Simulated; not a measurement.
# Hg2Fe2Pr, r2SCAN: a self-consistent calculation at fixed positions

Program: an electronic-structure code (development build), plane waves with its own PAW datasets. The cell is a known structure type with other elements put in, at an estimated volume. It was generated, and needn't be a real material.

## Input

Lengths are in Å, energies in eV and positions fractional. Keys for the starting density, mixing and convergence are left out.

```yaml
crystal:
  lattice:
    - [0.0, 4.39973121, 0.0]
    - [4.39973121, 0.0, 0.0]
    - [2.19986611, 2.19986611, -5.232495]
  atoms:
    - { symbol: Hg, position: [0.3708, 0.3708, 0.2584] }
    - { symbol: Hg, position: [0.6292, 0.6292, 0.7416] }
    - { symbol: Fe, position: [0.25, 0.75, 0.5] }
    - { symbol: Fe, position: [0.75, 0.25, 0.5] }
    - { symbol: Pr, position: [0.0, 0.0, 0.0] }
kpoints:
  mp_grid: { grid: [5, 5, 4], shift: [0.5, 0.5, 0.5] }
magnetization:
  spin_polarized: false
scf:
  occupations: { method: fermi_dirac, width: 0.0131 }
  lower_state_search: standard
hamiltonian:
  pseudopotentials: { kind: paw }
  xc: r2scan
basis:
  ecutwfc: 500
```

## Result

- Free energy: -43570.5645 eV per cell, -8714.1129 eV per atom (its zero depends on the PAW datasets)
- Energy extrapolated to zero smearing: -43570.5576 eV per cell
- Valence electrons: 85
- k-points at the start of the run: 30
- Spin: not polarised

Electrons near each atom are the smooth valence density's integral over a sphere (radii in Å: Hg 1.40, Fe 1.40, Pr 1.40). The spheres may overlap, only waves up to 11 Å⁻¹ are summed, and the values aren't ionic charges.

| Atom | Electrons |
|---|---|
| Hg 1 | 18.92 |
| Hg 2 | 18.92 |
| Fe 3 | 15.63 |
| Fe 4 | 15.63 |
| Pr 5 | 10.28 |

Long-wave Fourier components of the smooth valence density, as its integral over the cell times exp(-iG·r), in electrons:

| h k l | d, Å | Re | Im |
|---|---|---|---|
| 0 0 1 | 5.232 | -20.8 | 0.00 |
| 0 1 0 | 4.056 | -13.2 | 0.00 |
| 0 1 1 | 4.056 | -13.2 | 0.00 |
| 1 0 0 | 4.056 | -13.2 | 0.00 |
| 1 0 1 | 4.056 | -13.2 | 0.00 |
| 1 1 1 | 3.111 | 8.17 | 0.00 |
| 1 -1 0 | 3.111 | 8.17 | 0.00 |
| 0 1 2 | 2.733 | 22.2 | 0.00 |
| 0 1 -1 | 2.733 | 22.2 | 0.00 |
| 1 0 2 | 2.733 | 22.2 | 0.00 |
| 1 0 -1 | 2.733 | 22.2 | 0.00 |
| 1 1 0 | 2.674 | 24.8 | 0.00 |
| 1 1 2 | 2.674 | 24.8 | 0.00 |
| 1 -1 1 | 2.674 | 24.8 | 0.00 |

This state isn't known to be the ground state.
